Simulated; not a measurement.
# Cu5Tm, r2SCAN +U: a self-consistent calculation at fixed positions

Program: an electronic-structure code (development build), plane waves with its own PAW datasets. The cell is a known structure type with other elements put in, at an estimated volume. It was generated, and needn't be a real material.

## Input

Lengths are in Å, energies in eV and positions fractional. Keys for the starting density, mixing and convergence are left out.

```yaml
crystal:
  lattice:
    - [2.52513665, 4.37366483, 0.0]
    - [-2.52513665, 4.37366483, 0.0]
    - [0.0, 0.0, 4.17249328]
  atoms:
    - { symbol: Cu, position: [0.5, 0.5, 0.5], spin: 1.0 }
    - { symbol: Cu, position: [0.5, 0.0, 0.5], spin: 1.0 }
    - { symbol: Cu, position: [0.0, 0.5, 0.5], spin: 1.0 }
    - { symbol: Cu, position: [0.3333, 0.3334, 0.0], spin: 1.0 }
    - { symbol: Cu, position: [0.6666, 0.6667, 0.0], spin: 1.0 }
    - { symbol: Tm, position: [0.0, 0.0, 0.0], spin: 2.0 }
kpoints:
  mp_grid: { grid: [4, 4, 4], shift: [0.0, 0.0, 0.0] }
magnetization:
  spin_polarized: true
scf:
  occupations: { method: fermi_dirac }
hamiltonian:
  pseudopotentials: { kind: paw }
  xc: r2scan
  hubbard:
    projectors: all-electron-ortho-atomic
    sites:
      - { species: Cu, l: d, u_eff: 5.56 }
      - { species: Tm, l: f, u_eff: 3.61 }
basis:
  ecutwfc: 500
```

## Result

- Free energy: -46077.0398 eV per cell, -7679.5066 eV per atom (its zero depends on the PAW datasets)
- Energy extrapolated to zero smearing: -46076.9568 eV per cell
- Valence electrons: 118
- k-points at the start of the run: 36 (the crystal's symmetry wasn't imposed)
- Spin: collinear
- Total spin moment of the cell: about 1.9 μB

Electrons near each atom are the smooth valence density's integral over a sphere (radii in Å: Cu 1.40, Tm 1.40). The spheres may overlap, only waves up to 11 Å⁻¹ are summed, and the values aren't ionic charges. The spin moments are the program's own, from other spheres that don't overlap.

| Atom | Electrons | Spin moment, μB |
|---|---|---|
| Cu 1 | 18.82 | 0.01 |
| Cu 2 | 18.82 | 0.01 |
| Cu 3 | 18.82 | 0.01 |
| Cu 4 | 18.77 | 0.01 |
| Cu 5 | 18.77 | 0.01 |
| Tm 6 | 20.68 | 1.71 |

Long-wave Fourier components of the smooth valence density, as the integral over the cell of the density times exp(-iG·r), in electrons:

| h k l | d, Å | Re | Im |
|---|---|---|---|
| 0 1 0 | 4.374 | -14.8 | 0.01 |
| 1 0 0 | 4.374 | -14.8 | -0.01 |
| 1 1 0 | 4.374 | -14.8 | 0.00 |
| 0 0 1 | 4.173 | 1.86 | 0.00 |
| 0 1 1 | 3.019 | 15.7 | 0.00 |
| 0 1 -1 | 3.019 | 15.7 | 0.00 |
| 1 0 1 | 3.019 | 15.7 | 0.00 |
| 1 0 -1 | 3.019 | 15.7 | 0.00 |
| 1 1 1 | 3.019 | 15.7 | 0.00 |
| 1 1 -1 | 3.019 | 15.7 | 0.00 |
| 1 -1 0 | 2.525 | 27.3 | 0.02 |
| 1 2 0 | 2.525 | 27.3 | -0.01 |
| 2 1 0 | 2.525 | 27.3 | 0.01 |
| 0 2 0 | 2.187 | 37.0 | 0.01 |

This state isn't known to be the ground state. An open f shell has many self-consistent states, and a run often ends in a higher one.
